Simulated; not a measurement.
# La4Se8Ga, a composed functional: a self-consistent calculation at fixed positions

Program: an electronic-structure code (development build), plane waves with its own PAW datasets. The cell is a known structure type with other elements put in, then strained and with its atoms displaced. It was generated, and needn't be a real material.

## Input

Lengths are in Å, energies in eV and positions fractional. Keys for the starting density, mixing and convergence are left out.

```yaml
crystal:
  lattice:
    - [0.07414, 5.693404, 5.57809]
    - [5.786773, 0.077122, 5.575107]
    - [5.82736, 5.731009, 0.036534]
  atoms:
    - { symbol: La, position: [0.390224, 0.39727, 0.401192] }
    - { symbol: La, position: [0.805272, 0.385998, 0.396643] }
    - { symbol: La, position: [0.389969, 0.398913, 0.822144] }
    - { symbol: La, position: [0.397098, 0.804995, 0.410651] }
    - { symbol: Se, position: [0.640317, 0.62451, 0.638134] }
    - { symbol: Se, position: [0.09991, 0.625662, 0.63706] }
    - { symbol: Se, position: [0.644386, 0.625363, 0.095973] }
    - { symbol: Se, position: [0.624936, 0.100596, 0.634523] }
    - { symbol: Se, position: [0.133983, 0.142893, 0.121156] }
    - { symbol: Se, position: [0.593484, 0.130424, 0.137276] }
    - { symbol: Se, position: [0.128372, 0.136617, 0.604036] }
    - { symbol: Se, position: [0.13995, 0.598171, 0.123473] }
    - { symbol: Ga, position: [0.995833, 0.003306, 0.000202] }
kpoints:
  mp_grid: { grid: [3, 3, 3], shift: [0.5, 0.0, 0.0] }
magnetization:
  spin_polarized: false
scf:
  occupations: { method: fermi_dirac }
  lower_state_search: "off"
hamiltonian:
  pseudopotentials: { kind: paw }
  xc: { exchange: slater, correlation: none }
basis:
  ecutwfc: 420
```

## Result

- Free energy: -69743.0645 eV per cell, -5364.8511 eV per atom (its zero depends on the PAW datasets)
- Energy extrapolated to zero smearing: -69742.9182 eV per cell
- Valence electrons: 185
- k-points at the start of the run: 14
- Spin: not polarised

Electrons near each atom are the smooth valence density's integral over a sphere (radii in Å: La 1.40, Se 1.40, Ga 1.40). The spheres may overlap, only waves up to 11 Å⁻¹ are summed, and the values aren't ionic charges.

| Atom | Electrons |
|---|---|
| La 1 | 8.45 |
| La 2 | 8.46 |
| La 3 | 8.44 |
| La 4 | 8.40 |
| Se 5 | 15.12 |
| Se 6 | 15.17 |
| Se 7 | 15.10 |
| Se 8 | 15.16 |
| Se 9 | 14.97 |
| Se 10 | 14.98 |
| Se 11 | 14.97 |
| Se 12 | 14.97 |
| Ga 13 | 11.73 |

Long-wave Fourier components of the smooth valence density, as its integral over the cell times exp(-iG·r), in electrons:

| h k l | d, Å | Re | Im |
|---|---|---|---|
| 1 1 1 | 6.613 | -4.95 | 7.01 |
| 0 0 1 | 6.556 | -3.25 | -4.56 |
| 1 0 0 | 6.501 | -5.17 | -7.61 |
| 0 1 0 | 6.496 | -8.00 | -10.2 |
| 0 1 1 | 5.769 | 6.25 | -0.76 |
| 1 0 1 | 5.673 | 10.2 | 0.10 |
| 1 1 0 | 5.558 | 5.76 | 0.39 |
| 1 1 2 | 4.086 | 12.5 | 1.90 |
| 1 2 1 | 4.014 | 13.0 | 1.57 |
| 1 -1 0 | 4.005 | 12.7 | 0.29 |
| 1 0 -1 | 3.991 | 12.9 | -1.95 |
| 2 1 1 | 3.984 | 13.5 | -1.06 |
| 0 1 -1 | 3.956 | 12.7 | 0.49 |
| 1 2 2 | 3.489 | 16.2 | 5.55 |

This state isn't known to be the ground state.
